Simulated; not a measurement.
# Au3Gd3Fe3, a composed functional +U: a self-consistent calculation at fixed positions

Program: an electronic-structure code (development build), plane waves with its own PAW datasets. The cell is a known structure type with other elements put in, at an estimated volume. It was generated, and needn't be a real material.

## Input

Lengths are in Å, energies in eV and positions fractional. Keys for the starting density, mixing and convergence are left out.

```yaml
crystal:
  lattice:
    - [7.407004, 0.0, 0.0]
    - [-3.703502, 6.414657, 0.0]
    - [0.0, 0.0, 3.990362]
  atoms:
    - { symbol: Au, position: [0.3333, 0.6667, 0.5] }
    - { symbol: Au, position: [0.6667, 0.3333, 0.5] }
    - { symbol: Gd, position: [0.41365, 0.0, 0.0] }
    - { symbol: Gd, position: [0.58635, 0.58635, 0.0] }
    - { symbol: Gd, position: [0.0, 0.41365, 0.0] }
    - { symbol: Au, position: [0.0, 0.0, 0.0] }
    - { symbol: Fe, position: [0.7574, 0.0, 0.5] }
    - { symbol: Fe, position: [0.2426, 0.2426, 0.5] }
    - { symbol: Fe, position: [0.0, 0.7574, 0.5] }
kpoints:
  mp_grid: { grid: [3, 3, 5], shift: [0.0, 0.0, 0.0] }
magnetization:
  spin_polarized: false
scf:
  occupations: { method: cold, width: 0.0335 }
hamiltonian:
  pseudopotentials: { kind: paw }
  xc: { exchange: { pbe: 0.58, rpbe: 0.42 }, correlation: pbe }
  hubbard:
    projectors: all-electron-ortho-atomic
    sites:
      - { species: Fe, l: d, u_eff: 2.55 }
      - { species: Gd, l: f, u_eff: 4.14 }
basis:
  ecutwfc: 420
```

## Result

- Free energy: -80890.9596 eV per cell, -8987.8844 eV per atom (its zero depends on the PAW datasets)
- Energy extrapolated to zero smearing: -80890.9591 eV per cell
- Valence electrons: 159
- k-points at the start of the run: 23 (the crystal's symmetry wasn't imposed)
- Spin: not polarised

Electrons near each atom are the smooth valence density's integral over a sphere (radii in Å: Au 1.40, Gd 1.40, Fe 1.40). The spheres may overlap, only waves up to 11 Å⁻¹ are summed, and the values aren't ionic charges.

| Atom | Electrons |
|---|---|
| Au 1 | 17.96 |
| Au 2 | 17.96 |
| Gd 3 | 15.93 |
| Gd 4 | 15.93 |
| Gd 5 | 15.94 |
| Au 6 | 17.96 |
| Fe 7 | 15.30 |
| Fe 8 | 15.30 |
| Fe 9 | 15.32 |

Eigenvalues of the Hubbard occupation matrices (for one spin):

- Gd 3 4f: 0.00 0.00 0.00 0.96 0.97 0.97 0.98
- Gd 4 4f: 0.00 0.00 0.00 0.96 0.97 0.97 0.98
- Gd 5 4f: 0.00 0.00 0.00 0.96 0.97 0.98 0.98
- Fe 7 3d: 0.33 0.35 0.91 0.93 0.94
- Fe 8 3d: 0.33 0.35 0.91 0.93 0.94
- Fe 9 3d: 0.31 0.46 0.85 0.92 0.93

Long-wave Fourier components of the smooth valence density, as its integral over the cell times exp(-iG·r), in electrons:

| h k l | d, Å | Re | Im |
|---|---|---|---|
| 0 1 0 | 6.415 | 5.00 | 0.00 |
| 1 0 0 | 6.415 | 4.97 | 0.00 |
| 1 -1 0 | 6.415 | 4.98 | 0.00 |
| 0 0 1 | 3.990 | -14.9 | 0.00 |
| 1 1 0 | 3.704 | 14.2 | 0.49 |
| 1 -2 0 | 3.704 | 14.1 | 0.43 |
| 2 -1 0 | 3.704 | 14.2 | -0.49 |
| 0 1 1 | 3.388 | 4.23 | 0.00 |
| 0 1 -1 | 3.388 | 4.22 | 0.00 |
| 1 0 1 | 3.388 | 4.22 | 0.00 |
| 1 0 -1 | 3.388 | 4.22 | 0.00 |
| 1 -1 1 | 3.388 | 4.24 | 0.00 |
| 1 -1 -1 | 3.388 | 4.24 | 0.00 |
| 0 2 0 | 3.207 | 9.86 | 0.05 |

This state isn't known to be the ground state.
